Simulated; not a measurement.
# S6Er, PBE: a self-consistent calculation at fixed positions

Program: an electronic-structure code (development build), plane waves with its own PAW datasets. The system is an isolated atom, molecule or cluster in a periodic box.

## Input

Lengths are in Å, energies in eV and positions fractional. Keys for the starting density, mixing and convergence are left out.

```yaml
crystal:
  lattice:
    - [15.211122, 0.0, 0.0]
    - [0.0, 15.9048, 0.0]
    - [0.0, 0.0, 14.562055]
  atoms:
    - { symbol: S, position: [0.618308007, 0.430667923, 0.610423678] }
    - { symbol: S, position: [0.4909073, 0.356686773, 0.408022851] }
    - { symbol: S, position: [0.372952896, 0.451156836, 0.606900668] }
    - { symbol: S, position: [0.627047104, 0.550556227, 0.391587256] }
    - { symbol: S, position: [0.511826148, 0.643313227, 0.588899122] }
    - { symbol: S, position: [0.386062504, 0.572008599, 0.389576322] }
    - { symbol: Er, position: [0.500373941, 0.501182579, 0.497362684], spin: 3 }
kpoints:
  mp_grid: { grid: [1, 1, 1], shift: [0.0, 0.0, 0.0] }
magnetization:
  spin_polarized: true
scf:
  occupations: { method: fermi_dirac }
hamiltonian:
  pseudopotentials: { kind: paw }
  xc: pbe
basis:
  ecutwfc: 420
```

## Result

- Free energy: -17492.6069 eV per cell, -2498.9438 eV per atom (its zero depends on the PAW datasets)
- Energy extrapolated to zero smearing: -17492.5609 eV per cell
- Valence electrons: 58
- k-points at the start of the run: 1
- Spin: collinear
- Total spin moment of the cell: about -5.8 μB

Electrons near each atom are the smooth valence density's integral over a sphere (radii in Å: S 1.32, Er 1.40). The spheres may overlap, only waves up to 11 Å⁻¹ are summed, and the values aren't ionic charges. The spin moments are the program's own, from other spheres that don't overlap.

| Atom | Electrons | Spin moment, μB |
|---|---|---|
| S 1 | 4.86 | -1.10 |
| S 2 | 4.87 | -1.06 |
| S 3 | 4.88 | -1.04 |
| S 4 | 4.90 | -0.99 |
| S 5 | 4.88 | -1.04 |
| S 6 | 4.89 | -1.00 |
| Er 7 | 20.04 | 2.75 |

Long-wave Fourier components of the smooth valence density, as its integral over the cell times exp(-iG·r), in electrons:

| h k l | d, Å | Re | Im |
|---|---|---|---|
| 0 1 0 | 15.905 | -50.3 | 0.32 |
| 1 0 0 | 15.211 | -49.8 | 0.27 |
| 0 0 1 | 14.562 | -49.1 | -0.50 |
| 1 1 0 | 10.993 | 43.2 | -0.53 |
| 1 -1 0 | 10.993 | 42.9 | 0.08 |
| 0 1 1 | 10.740 | 43.5 | 0.11 |
| 0 1 -1 | 10.740 | 42.4 | -0.72 |
| 1 0 1 | 10.519 | 42.7 | 0.35 |
| 1 0 -1 | 10.519 | 43.0 | -0.74 |
| 1 1 1 | 8.774 | -36.8 | -0.01 |
| 1 1 -1 | 8.774 | -38.2 | 0.93 |
| 1 -1 1 | 8.774 | -38.5 | -0.59 |
| 1 -1 -1 | 8.774 | -36.3 | 0.32 |
| 0 2 0 | 7.952 | 33.1 | -0.52 |

This state isn't known to be the ground state.
